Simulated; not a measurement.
# Os2Ti2O5, r2SCAN: a self-consistent calculation at fixed positions

Program: an electronic-structure code (development build), plane waves with its own PAW datasets. The cell is a crystal's, with a point defect. It was generated, and needn't be a real material.

## Input

Lengths are in Å, energies in eV and positions fractional. Keys for the starting density, mixing and convergence are left out.

```yaml
crystal:
  lattice:
    - [5.288224, 0.132824, 0.121201]
    - [-2.529083, 4.81429, -0.261759]
    - [0.035096, -3.468025, 4.909583]
  atoms:
    - { symbol: Os, position: [0.353442, 0.714562, 0.065055], spin: 2.0 }
    - { symbol: Os, position: [0.654273, 0.296145, 0.929863], spin: 2.0 }
    - { symbol: Ti, position: [0.159521, 0.304861, 0.452408], spin: 1.0 }
    - { symbol: Ti, position: [0.860983, 0.707089, 0.558228], spin: 1.0 }
    - { symbol: O, position: [0.224258, 0.790132, 0.730105] }
    - { symbol: O, position: [0.944504, 0.175016, 0.739994] }
    - { symbol: O, position: [0.430137, 0.483641, 0.259806] }
    - { symbol: O, position: [0.78733, 0.215936, 0.259434] }
    - { symbol: O, position: [0.053371, 0.826115, 0.262752] }
kpoints:
  mp_grid: { grid: [4, 5, 4], shift: [0.0, 0.5, 0.0] }
magnetization:
  spin_polarized: true
scf:
  occupations: { method: gaussian, width: 0.0142 }
hamiltonian:
  pseudopotentials: { kind: paw }
  xc: r2scan
total_charge: 1
basis:
  ecutwfc: 500
```

## Result

- Free energy: -30656.0309 eV per cell, -3406.2257 eV per atom (its zero depends on the PAW datasets)
- Energy extrapolated to zero smearing: -30656.0309 eV per cell
- Valence electrons: 85
- k-points at the start of the run: 42
- Spin: collinear
- Total spin moment of the cell: about 1.0 μB

Electrons near each atom are the smooth valence density's integral over a sphere (radii in Å: Os 1.40, Ti 1.40, O 0.95). The spheres may overlap, only waves up to 11 Å⁻¹ are summed, and the values aren't ionic charges. The spin moments are the program's own, from other spheres that don't overlap.

| Atom | Electrons | Spin moment, μB |
|---|---|---|
| Os 1 | 14.30 | 0.32 |
| Os 2 | 14.34 | 0.79 |
| Ti 3 | 11.03 | -0.21 |
| Ti 4 | 11.03 | -0.41 |
| O 5 | 5.67 | 0.01 |
| O 6 | 5.70 | 0.07 |
| O 7 | 5.59 | 0.03 |
| O 8 | 5.63 | 0.08 |
| O 9 | 5.68 | 0.03 |

Long-wave Fourier components of the smooth valence density, as its integral over the cell times exp(-iG·r), in electrons:

| h k l | d, Å | Re | Im |
|---|---|---|---|
| 0 0 1 | 4.758 | 2.87 | -4.39 |
| 0 1 -1 | 4.731 | -3.30 | -5.07 |
| 1 0 0 | 4.503 | 3.77 | -2.64 |
| 1 -1 0 | 4.227 | -7.44 | 1.48 |
| 1 -1 1 | 3.985 | -14.4 | -4.65 |
| 1 0 -1 | 3.947 | -14.5 | -3.28 |
| 0 1 0 | 3.864 | -8.87 | -0.19 |
| 0 1 -2 | 3.005 | -29.8 | 2.20 |
| 1 0 1 | 2.854 | -22.8 | 5.08 |
| 1 1 -1 | 2.828 | 20.7 | 1.20 |
| 1 -2 1 | 2.700 | 18.0 | 4.47 |
| 1 -1 -1 | 2.699 | -21.3 | 4.04 |
| 2 -1 0 | 2.639 | 19.0 | -4.03 |
| 1 -1 2 | 2.514 | 4.52 | -0.34 |

This state isn't known to be the ground state.
